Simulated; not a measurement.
# BaCrAg2S4, PBE with spin-orbit coupling: a self-consistent calculation at fixed positions

Program: an electronic-structure code (development build), plane waves with its own PAW datasets. The cell is a known structure type with other elements put in, at an estimated volume. It was generated, and needn't be a real material.

## Input

Lengths are in Å, energies in eV and positions fractional. Keys for the starting density, mixing and convergence are left out.

```yaml
crystal:
  lattice:
    - [-3.49693408, 3.98268714, 3.36298356]
    - [3.49693408, -3.98268714, 3.36298356]
    - [3.49693408, 3.98268714, -3.36298356]
  atoms:
    - { symbol: Ba, position: [0.0, 0.0, 0.0] }
    - { symbol: Cr, position: [0.5, 0.0, 0.5], spin: 3, spin_axis: [0.55711, 0.63449, -0.53577] }
    - { symbol: Ag, position: [0.2041, 0.5, 0.7041] }
    - { symbol: Ag, position: [0.7959, 0.5, 0.2959] }
    - { symbol: S, position: [0.5335, 0.3959, 0.5262] }
    - { symbol: S, position: [0.8697, 0.0073, 0.4738] }
    - { symbol: S, position: [0.4665, 0.9927, 0.8624] }
    - { symbol: S, position: [0.1303, 0.6041, 0.1376] }
kpoints:
  mp_grid: { grid: [4, 4, 4], shift: [0.0, 0.0, 0.0] }
magnetization:
  noncollinear: true
  spin_orbit: true
scf:
  occupations: { method: gaussian, width: 0.0799 }
hamiltonian:
  pseudopotentials: { kind: paw_fr }
  xc: pbe
basis:
  ecutwfc: 420
```

## Result

- Free energy: -28131.9681 eV per cell, -3516.4960 eV per atom (its zero depends on the PAW datasets)
- Energy extrapolated to zero smearing: -28131.9658 eV per cell
- Valence electrons: 86
- k-points at the start of the run: 64
- Spin: spinor wavefunctions
- Total spin moment of the cell: about (0.2, 2.0, -0.2) μB

Electrons near each atom are the smooth valence density's integral over a sphere (radii in Å: Ba 1.40, Cr 1.40, Ag 1.40, S 1.32). The spheres may overlap, only waves up to 11 Å⁻¹ are summed, and the values aren't ionic charges. The spin moments are the program's own, under a smooth weight round each atom that overlaps its neighbours', so an atom can show some of a neighbour's spin and they needn't add up to the total.

| Atom | Electrons | Spin moment (x, y, z), μB |
|---|---|---|
| Ba 1 | 7.35 | 0.00, 0.01, 0.00 |
| Cr 2 | 13.26 | 0.17, 2.13, -0.19 |
| Ag 3 | 18.05 | 0.00, -0.04, 0.00 |
| Ag 4 | 18.05 | 0.00, -0.04, 0.00 |
| S 5 | 5.35 | 0.00, -0.05, 0.01 |
| S 6 | 5.35 | 0.00, -0.05, 0.00 |
| S 7 | 5.35 | 0.00, -0.05, 0.01 |
| S 8 | 5.35 | 0.00, -0.05, 0.00 |

Long-wave Fourier components of the smooth valence density, as its integral over the cell times exp(-iG·r), in electrons:

| h k l | d, Å | Re | Im |
|---|---|---|---|
| 0 0 1 | 5.255 | -17.8 | 0.00 |
| 1 -1 0 | 5.255 | -17.8 | 0.00 |
| 0 1 -1 | 5.139 | 1.27 | 0.00 |
| 1 0 0 | 5.139 | 1.27 | 0.00 |
| 0 1 0 | 4.848 | -12.3 | 0.00 |
| 1 0 -1 | 4.848 | -12.3 | 0.00 |
| 1 -1 1 | 3.983 | -16.7 | 0.00 |
| 1 -1 -1 | 3.497 | 32.2 | 0.00 |
| 1 1 -1 | 3.363 | 31.0 | 0.00 |
| 0 1 -2 | 3.077 | 33.9 | -8.47 |
| 1 0 1 | 3.077 | 33.9 | -8.47 |
| 1 -2 1 | 3.077 | 33.9 | -8.47 |
| 2 -1 0 | 3.077 | 33.9 | 8.47 |
| 0 1 1 | 2.891 | 2.24 | 5.34 |

This state isn't known to be the ground state.
